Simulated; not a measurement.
# K2Gd2Cu2Se6, PBE: a self-consistent calculation at fixed positions

Program: an electronic-structure code (development build), plane waves with its own PAW datasets. The cell is a known structure type with other elements put in, then strained and with its atoms displaced. It was generated, and needn't be a real material.

## Input

Lengths are in Å, energies in eV and positions fractional. Keys for the starting density, mixing and convergence are left out.

```yaml
crystal:
  lattice:
    - [4.309092, -0.071008, 0.0151]
    - [2.272445, -7.12464, 0.029345]
    - [-0.038505, 0.033474, -10.939079]
  atoms:
    - { symbol: K, position: [0.743697, 0.506703, 0.749918] }
    - { symbol: K, position: [0.250836, 0.490206, 0.248777] }
    - { symbol: Gd, position: [0.987231, 0.998555, 0.003356] }
    - { symbol: Gd, position: [0.999472, 0.983492, 0.501836] }
    - { symbol: Cu, position: [0.465014, 0.064532, 0.741749] }
    - { symbol: Cu, position: [0.525107, 0.933854, 0.248272] }
    - { symbol: Se, position: [0.358359, 0.286169, 0.935741] }
    - { symbol: Se, position: [0.66742, 0.716828, 0.438705] }
    - { symbol: Se, position: [0.638286, 0.721493, 0.061477] }
    - { symbol: Se, position: [0.361251, 0.271046, 0.570179] }
    - { symbol: Se, position: [0.06565, 0.852132, 0.747917] }
    - { symbol: Se, position: [0.908865, 0.136483, 0.252309] }
kpoints:
  mp_grid: { grid: [5, 3, 2], shift: [0.5, 0.0, 0.5] }
magnetization:
  spin_polarized: false
scf:
  occupations: { method: fermi_dirac }
  lower_state_search: "off"
hamiltonian:
  pseudopotentials: { kind: paw }
  xc: pbe
basis:
  ecutwfc: 420
```

## Result

- Free energy: -67804.1985 eV per cell, -5650.3499 eV per atom (its zero depends on the PAW datasets)
- Energy extrapolated to zero smearing: -67803.3611 eV per cell
- Valence electrons: 188
- k-points at the start of the run: 15
- Spin: not polarised

Electrons near each atom are the smooth valence density's integral over a sphere (radii in Å: K 1.40, Gd 1.40, Cu 1.40, Se 1.40). The spheres may overlap, only waves up to 11 Å⁻¹ are summed, and the values aren't ionic charges.

| Atom | Electrons |
|---|---|
| K 1 | 7.84 |
| K 2 | 7.83 |
| Gd 3 | 15.72 |
| Gd 4 | 15.73 |
| Cu 5 | 18.37 |
| Cu 6 | 18.35 |
| Se 7 | 14.92 |
| Se 8 | 14.97 |
| Se 9 | 14.96 |
| Se 10 | 14.96 |
| Se 11 | 15.02 |
| Se 12 | 15.05 |

Long-wave Fourier components of the smooth valence density, as its integral over the cell times exp(-iG·r), in electrons:

| h k l | d, Å | Re | Im |
|---|---|---|---|
| 0 0 1 | 10.939 | -0.90 | 0.86 |
| 0 1 0 | 7.086 | 56.5 | 2.42 |
| 0 1 -1 | 5.963 | -14.9 | -0.01 |
| 0 1 1 | 5.931 | 11.3 | -1.84 |
| 0 0 2 | 5.469 | -8.66 | -3.94 |
| 0 1 -2 | 4.342 | -13.1 | 5.92 |
| 0 1 2 | 4.317 | -14.4 | -1.49 |
| 1 1 0 | 4.160 | -17.1 | 5.35 |
| 1 0 0 | 4.084 | -14.8 | 3.09 |
| 1 1 -1 | 3.899 | 21.4 | 0.34 |
| 1 1 1 | 3.877 | -17.0 | -2.18 |
| 1 0 -1 | 3.832 | -22.6 | -0.11 |
| 1 0 1 | 3.820 | 19.8 | -0.75 |
| 0 0 3 | 3.646 | 4.05 | 0.72 |

This state isn't known to be the ground state.
